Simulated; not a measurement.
# Pb4Te4Pd6, PBE: a self-consistent calculation at fixed positions

Program: an electronic-structure code (development build), plane waves with its own PAW datasets. The cell is strained, with displaced atoms. It was generated, and needn't be a real material.

## Input

Lengths are in Å, energies in eV and positions fractional. Keys for the starting density, mixing and convergence are left out.

```yaml
crystal:
  lattice:
    - [8.798764, 0.041068, 0.040793]
    - [0.02836, 6.100176, -0.021559]
    - [0.029969, -0.022935, 6.522455]
  atoms:
    - { symbol: Pb, position: [0.23872, 0.775731, 0.80438] }
    - { symbol: Pb, position: [0.770134, 0.252912, 0.203999] }
    - { symbol: Pb, position: [0.249835, 0.236294, 0.257269] }
    - { symbol: Pb, position: [0.772138, 0.769912, 0.717751] }
    - { symbol: Te, position: [0.959401, 0.257361, 0.66884] }
    - { symbol: Te, position: [0.544157, 0.230438, 0.672192] }
    - { symbol: Te, position: [0.469787, 0.742052, 0.330116] }
    - { symbol: Te, position: [0.04382, 0.726548, 0.322623] }
    - { symbol: Pd, position: [0.246561, 0.267002, 0.788577] }
    - { symbol: Pd, position: [0.753503, 0.741651, 0.199388] }
    - { symbol: Pd, position: [0.996977, 0.983886, 0.988917] }
    - { symbol: Pd, position: [0.495709, 0.512544, 0.978661] }
    - { symbol: Pd, position: [0.495231, 0.000573, 0.999011] }
    - { symbol: Pd, position: [0.995635, 0.483812, 0.995695] }
kpoints:
  mp_grid: { grid: [2, 3, 3], shift: [0.0, 0.5, 0.0] }
magnetization:
  spin_polarized: false
scf:
  occupations: { method: fermi_dirac }
  lower_state_search: "off"
hamiltonian:
  pseudopotentials: { kind: paw }
  xc: pbe
basis:
  ecutwfc: 420
```

## Result

- Free energy: -117387.3954 eV per cell, -8384.8140 eV per atom (its zero depends on the PAW datasets)
- Energy extrapolated to zero smearing: -117387.3147 eV per cell
- Valence electrons: 228
- k-points at the start of the run: 10
- Spin: not polarised

Electrons near each atom are the smooth valence density's integral over a sphere (radii in Å: Pb 1.40, Te 1.40, Pd 1.40). The spheres may overlap, only waves up to 11 Å⁻¹ are summed, and the values aren't ionic charges.

| Atom | Electrons |
|---|---|
| Pb 1 | 11.95 |
| Pb 2 | 11.92 |
| Pb 3 | 11.85 |
| Pb 4 | 11.87 |
| Te 5 | 14.15 |
| Te 6 | 14.11 |
| Te 7 | 14.10 |
| Te 8 | 14.11 |
| Pd 9 | 17.24 |
| Pd 10 | 17.25 |
| Pd 11 | 17.32 |
| Pd 12 | 17.22 |
| Pd 13 | 17.27 |
| Pd 14 | 17.38 |

Long-wave Fourier components of the smooth valence density, as its integral over the cell times exp(-iG·r), in electrons:

| h k l | d, Å | Re | Im |
|---|---|---|---|
| 1 0 0 | 8.798 | 4.80 | 0.60 |
| 0 0 1 | 6.522 | 52.1 | 3.52 |
| 0 1 0 | 6.100 | -0.06 | 1.03 |
| 1 0 1 | 5.263 | 18.5 | -1.73 |
| 1 0 -1 | 5.216 | -16.4 | -1.93 |
| 1 1 0 | 5.035 | -20.9 | -0.77 |
| 1 -1 0 | 4.991 | 14.7 | 0.85 |
| 0 1 -1 | 4.471 | -31.2 | -1.54 |
| 0 1 1 | 4.439 | 31.9 | 4.51 |
| 2 0 0 | 4.399 | 32.1 | 4.54 |
| 1 1 -1 | 3.987 | 1.31 | -4.13 |
| 1 -1 1 | 3.985 | 5.76 | 0.82 |
| 1 1 1 | 3.985 | -8.70 | 0.74 |
| 1 -1 -1 | 3.943 | 6.10 | -2.11 |

This state isn't known to be the ground state.
